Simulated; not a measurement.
# B2Co3Zr, a composed functional: a self-consistent calculation at fixed positions

Program: an electronic-structure code (development build), plane waves with its own PAW datasets. The cell is a known structure type with other elements put in, then strained and with its atoms displaced. It was generated, and needn't be a real material.

## Input

Lengths are in Å, energies in eV and positions fractional. Keys for the starting density, mixing and convergence are left out.

```yaml
crystal:
  lattice:
    - [2.40543, 4.179307, 0.040615]
    - [-2.461788, 4.211845, 0.025075]
    - [0.009748, 0.02379, 2.994552]
  atoms:
    - { symbol: B, position: [0.32504, 0.337278, 0.009207] }
    - { symbol: B, position: [0.669381, 0.690266, 0.943863] }
    - { symbol: Co, position: [0.487361, 0.520653, 0.505366] }
    - { symbol: Co, position: [0.45907, 0.014681, 0.535826] }
    - { symbol: Co, position: [0.958303, 0.545385, 0.479326] }
    - { symbol: Zr, position: [0.950738, 0.054907, 0.015639] }
kpoints:
  mp_grid: { grid: [3, 3, 4], shift: [0, 0, 0] }
magnetization:
  spin_polarized: false
scf:
  occupations: { method: fermi_dirac }
hamiltonian:
  pseudopotentials: { kind: paw }
  xc: { preset: r2scan0, exx: 0.395 }
basis:
  ecutwfc: 500
```

## Result

The hybrid ran on the mesh above. Its free energy and density were then corrected to a 4×4×6 mesh, by adding the change that an r2SCAN run showed between the two meshes.

- Free energy: -19887.5102 eV per cell, -3314.5850 eV per atom (its zero depends on the PAW datasets)
- Valence electrons: 69
- k-points at the start of the run: 19
- Spin: not polarised

Electrons near each atom are the smooth valence density's integral over a sphere (radii in Å: B 1.15, Co 1.39, Zr 1.40). The spheres may overlap, only waves up to 11 Å⁻¹ are summed, and the values aren't ionic charges.

| Atom | Electrons |
|---|---|
| B 1 | 3.04 |
| B 2 | 3.45 |
| Co 3 | 17.67 |
| Co 4 | 17.83 |
| Co 5 | 17.85 |
| Zr 6 | 9.90 |

Long-wave Fourier components of the smooth valence density, as its integral over the cell times exp(-iG·r), in electrons:

| h k l | d, Å | Re | Im |
|---|---|---|---|
| 0 1 0 | 4.235 | -8.13 | 2.07 |
| 1 1 0 | 4.195 | -8.67 | -2.92 |
| 1 0 0 | 4.185 | -8.76 | 1.36 |
| 0 0 1 | 2.994 | -29.3 | 1.51 |
| 1 1 1 | 2.455 | 14.9 | 0.78 |
| 1 0 1 | 2.451 | 15.2 | -2.77 |
| 0 1 1 | 2.447 | 14.3 | -2.01 |
| 0 1 -1 | 2.442 | 14.2 | -8.06 |
| 1 2 0 | 2.439 | -5.83 | -4.12 |
| 1 -1 0 | 2.433 | -4.01 | -4.60 |
| 1 0 -1 | 2.420 | 13.4 | 6.80 |
| 1 1 -1 | 2.419 | 13.2 | 3.31 |
| 2 1 0 | 2.411 | -6.01 | 2.61 |
| 0 2 0 | 2.117 | 30.0 | -12.0 |

This state isn't known to be the ground state.
